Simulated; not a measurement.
# Ni2LiSn, r2SCANh: a self-consistent calculation at fixed positions

Program: an electronic-structure code (development build), plane waves with its own PAW datasets. The cell is strained, with displaced atoms. It was generated, and needn't be a real material.

## Input

Lengths are in Å, energies in eV and positions fractional. Keys for the starting density, mixing and convergence are left out.

```yaml
crystal:
  lattice:
    - [-0.035243, 2.959929, 3.05539]
    - [3.030795, -0.031979, 3.052125]
    - [2.97987, 2.905739, 0.018946]
  atoms:
    - { symbol: Ni, position: [0.227796, 0.26311, 0.213505], spin: 2.0 }
    - { symbol: Ni, position: [0.742858, 0.743741, 0.738106], spin: -2.0 }
    - { symbol: Li, position: [0.511851, 0.509775, 0.454], spin: 0.0 }
    - { symbol: Sn, position: [0.976845, 0.025484, 0.008552], spin: 0.0 }
kpoints:
  mp_grid: { grid: [5, 5, 5], shift: [0, 0, 0] }
magnetization:
  spin_polarized: true
scf:
  occupations: { method: fermi_dirac }
hamiltonian:
  pseudopotentials: { kind: paw }
  xc: r2scanh
basis:
  ecutwfc: 500
```

## Result

- Free energy: -17932.4911 eV per cell, -4483.1228 eV per atom (its zero depends on the PAW datasets)
- Energy extrapolated to zero smearing: -17932.4768 eV per cell
- Valence electrons: 53
- k-points at the start of the run: 63
- Spin: collinear
- Total spin moment of the cell: about 1.2 μB

Electrons near each atom are the smooth valence density's integral over a sphere (radii in Å: Ni 1.38, Li 1.40, Sn 1.40). The spheres may overlap, only waves up to 11 Å⁻¹ are summed, and the values aren't ionic charges. The spin moments are the program's own, from other spheres that don't overlap.

| Atom | Electrons | Spin moment, μB |
|---|---|---|
| Ni 1 | 17.68 | 0.65 |
| Ni 2 | 17.67 | 0.66 |
| Li 3 | 3.19 | -0.01 |
| Sn 4 | 12.60 | 0.01 |

Long-wave Fourier components of the smooth valence density, as its integral over the cell times exp(-iG·r), in electrons:

| h k l | d, Å | Re | Im |
|---|---|---|---|
| 1 0 0 | 3.506 | 8.45 | 1.63 |
| 0 1 0 | 3.500 | 5.24 | -1.30 |
| 1 1 1 | 3.450 | 5.24 | -1.35 |
| 0 0 1 | 3.421 | 9.31 | -0.74 |
| 1 1 0 | 3.044 | -17.3 | -2.35 |
| 0 1 1 | 3.022 | -17.3 | -4.91 |
| 1 0 1 | 2.948 | -16.2 | -5.38 |
| 1 2 1 | 2.150 | 28.9 | 3.30 |
| 1 -1 0 | 2.141 | 28.8 | 4.18 |
| 1 0 -1 | 2.139 | 29.1 | -0.74 |
| 2 1 1 | 2.126 | 28.0 | 7.34 |
| 0 1 -1 | 2.110 | 28.3 | -4.86 |
| 1 1 2 | 2.080 | 26.8 | 7.84 |
| 0 2 1 | 1.835 | 3.75 | -1.84 |

This state isn't known to be the ground state.
